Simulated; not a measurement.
# TeCs2Pb6, r2SCAN: a self-consistent calculation at fixed positions

Program: an electronic-structure code (development build), plane waves with its own PAW datasets. The cell is a known structure type with other elements put in, at an estimated volume. It was generated, and needn't be a real material.

## Input

Lengths are in Å, energies in eV and positions fractional. Keys for the starting density, mixing and convergence are left out.

```yaml
crystal:
  lattice:
    - [0.0, 5.416543, 5.416543]
    - [5.416543, 0.0, 5.416543]
    - [5.416543, 5.416543, 0.0]
  atoms:
    - { symbol: Te, position: [0.0, 0.0, 0.0] }
    - { symbol: Cs, position: [0.25, 0.25, 0.25] }
    - { symbol: Cs, position: [0.75, 0.75, 0.75] }
    - { symbol: Pb, position: [0.755, 0.245, 0.245] }
    - { symbol: Pb, position: [0.245, 0.755, 0.245] }
    - { symbol: Pb, position: [0.245, 0.755, 0.755] }
    - { symbol: Pb, position: [0.755, 0.245, 0.755] }
    - { symbol: Pb, position: [0.245, 0.245, 0.755] }
    - { symbol: Pb, position: [0.755, 0.755, 0.245] }
kpoints:
  mp_grid: { grid: [3, 3, 3], shift: [0.0, 0.0, 0.0] }
magnetization:
  spin_polarized: false
scf:
  occupations: { method: fermi_dirac }
  lower_state_search: "off"
hamiltonian:
  pseudopotentials: { kind: paw }
  xc: r2scan
basis:
  ecutwfc: 500
```

## Result

- Free energy: -89886.8536 eV per cell, -9987.4282 eV per atom (its zero depends on the PAW datasets)
- Energy extrapolated to zero smearing: -89886.7093 eV per cell
- Valence electrons: 118
- k-points at the start of the run: 4
- Spin: not polarised

Electrons near each atom are the smooth valence density's integral over a sphere (radii in Å: Te 1.40, Cs 1.40, Pb 1.40). The spheres may overlap, only waves up to 11 Å⁻¹ are summed, and the values aren't ionic charges.

| Atom | Electrons |
|---|---|
| Te 1 | 14.61 |
| Cs 2 | 6.73 |
| Cs 3 | 6.73 |
| Pb 4 | 12.06 |
| Pb 5 | 12.06 |
| Pb 6 | 12.06 |
| Pb 7 | 12.06 |
| Pb 8 | 12.06 |
| Pb 9 | 12.06 |

Long-wave Fourier components of the smooth valence density, as its integral over the cell times exp(-iG·r), in electrons:

| h k l | d, Å | Re | Im |
|---|---|---|---|
| 0 0 1 | 6.255 | 16.0 | 0.00 |
| 0 1 0 | 6.255 | 16.0 | 0.00 |
| 1 0 0 | 6.255 | 16.0 | 0.00 |
| 1 1 1 | 6.255 | 16.0 | 0.00 |
| 0 1 1 | 5.417 | 23.3 | 0.00 |
| 1 0 1 | 5.417 | 23.3 | 0.00 |
| 1 1 0 | 5.417 | 23.3 | 0.00 |
| 0 1 -1 | 3.830 | 1.46 | 0.00 |
| 1 0 -1 | 3.830 | 1.46 | 0.00 |
| 1 1 2 | 3.830 | 1.46 | 0.00 |
| 1 2 1 | 3.830 | 1.46 | 0.00 |
| 1 -1 0 | 3.830 | 1.46 | 0.00 |
| 2 1 1 | 3.830 | 1.46 | 0.00 |
| 0 1 2 | 3.266 | 9.57 | 0.00 |

This state isn't known to be the ground state.
